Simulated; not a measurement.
# CsSb, PBE: a self-consistent calculation at fixed positions

Program: an electronic-structure code (development build), plane waves with its own PAW datasets. The cell is a known structure type with other elements put in, at an estimated volume. It was generated, and needn't be a real material.

## Input

Lengths are in Å, energies in eV and positions fractional. Keys for the starting density, mixing and convergence are left out.

```yaml
crystal:
  lattice:
    - [0.0, 3.495769, 3.495769]
    - [3.495769, 0.0, 3.495769]
    - [3.495769, 3.495769, 0.0]
  atoms:
    - { symbol: Cs, position: [0.0, 0.0, 0.0] }
    - { symbol: Sb, position: [0.5, 0.5, 0.5] }
kpoints:
  mp_grid: { grid: [5, 5, 5], shift: [0.0, 0.0, 0.0] }
magnetization:
  spin_polarized: false
scf:
  occupations: { method: fermi_dirac }
  lower_state_search: "off"
hamiltonian:
  pseudopotentials: { kind: paw }
  xc: pbe
basis:
  ecutwfc: 420
```

## Result

- Free energy: -12154.0847 eV per cell, -6077.0423 eV per atom (its zero depends on the PAW datasets)
- Energy extrapolated to zero smearing: -12154.0038 eV per cell
- Valence electrons: 24
- k-points at the start of the run: 10
- Spin: not polarised

Electrons near each atom are the smooth valence density's integral over a sphere (radii in Å: Cs 1.40, Sb 1.40). The spheres may overlap, only waves up to 11 Å⁻¹ are summed, and the values aren't ionic charges.

| Atom | Electrons |
|---|---|
| Cs 1 | 6.72 |
| Sb 2 | 13.02 |

Long-wave Fourier components of the smooth valence density, as its integral over the cell times exp(-iG·r), in electrons:

| h k l | d, Å | Re | Im |
|---|---|---|---|
| 0 1 0 | 4.037 | -6.19 | 0.00 |
| 1 0 0 | 4.037 | -6.19 | 0.00 |
| 1 1 1 | 4.037 | -6.19 | 0.00 |
| 0 0 1 | 4.037 | -6.19 | 0.00 |
| 0 1 1 | 3.496 | 13.9 | 0.00 |
| 1 0 1 | 3.496 | 13.9 | 0.00 |
| 1 1 0 | 3.496 | 13.9 | 0.00 |
| 1 1 2 | 2.472 | 9.16 | 0.00 |
| 1 -1 0 | 2.472 | 9.16 | 0.00 |
| 0 1 -1 | 2.472 | 9.16 | 0.00 |
| 1 0 -1 | 2.472 | 9.16 | 0.00 |
| 1 2 1 | 2.472 | 9.16 | 0.00 |
| 2 1 1 | 2.472 | 9.16 | 0.00 |
| 0 1 2 | 2.108 | -5.32 | 0.00 |

This state isn't known to be the ground state.
